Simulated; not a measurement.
# TlCl, PBE: a self-consistent calculation at fixed positions

Program: an electronic-structure code (development build), plane waves with its own PAW datasets. The cell is a known structure type with other elements put in, at an estimated volume. It was generated, and needn't be a real material.

## Input

Lengths are in Å, energies in eV and positions fractional. Keys for the starting density, mixing and convergence are left out.

```yaml
crystal:
  lattice:
    - [3.928245, 0.0, 0.0]
    - [0.0, 3.928245, 0.0]
    - [0.0, 0.0, 3.928245]
  atoms:
    - { symbol: Tl, position: [0.0, 0.0, 0.0] }
    - { symbol: Cl, position: [0.5, 0.5, 0.5] }
kpoints:
  mp_grid: { grid: [5, 5, 5], shift: [0.5, 0.5, 0.5] }
magnetization:
  spin_polarized: false
scf:
  occupations: { method: fermi_dirac }
  lower_state_search: "off"
hamiltonian:
  pseudopotentials: { kind: paw }
  xc: pbe
basis:
  ecutwfc: 420
```

## Result

- Free energy: -12525.6082 eV per cell, -6262.8041 eV per atom (its zero depends on the PAW datasets)
- Energy extrapolated to zero smearing: -12525.6082 eV per cell
- Valence electrons: 20
- k-points at the start of the run: 10
- Spin: not polarised

Electrons near each atom are the smooth valence density's integral over a sphere (radii in Å: Tl 1.40, Cl 1.28). The spheres may overlap, only waves up to 11 Å⁻¹ are summed, and the values aren't ionic charges.

| Atom | Electrons |
|---|---|
| Tl 1 | 11.10 |
| Cl 2 | 6.15 |

Long-wave Fourier components of the smooth valence density, as its integral over the cell times exp(-iG·r), in electrons:

| h k l | d, Å | Re | Im |
|---|---|---|---|
| 0 0 1 | 3.928 | 3.90 | 0.00 |
| 0 1 0 | 3.928 | 3.90 | 0.00 |
| 1 0 0 | 3.928 | 3.90 | 0.00 |
| 0 1 1 | 2.778 | 9.48 | 0.00 |
| 0 1 -1 | 2.778 | 9.48 | 0.00 |
| 1 0 1 | 2.778 | 9.48 | 0.00 |
| 1 0 -1 | 2.778 | 9.48 | 0.00 |
| 1 1 0 | 2.778 | 9.48 | 0.00 |
| 1 -1 0 | 2.778 | 9.48 | 0.00 |
| 1 1 1 | 2.268 | 2.85 | 0.00 |
| 1 1 -1 | 2.268 | 2.85 | 0.00 |
| 1 -1 1 | 2.268 | 2.85 | 0.00 |
| 1 -1 -1 | 2.268 | 2.85 | 0.00 |
| 0 0 2 | 1.964 | 4.98 | 0.00 |

This state isn't known to be the ground state.
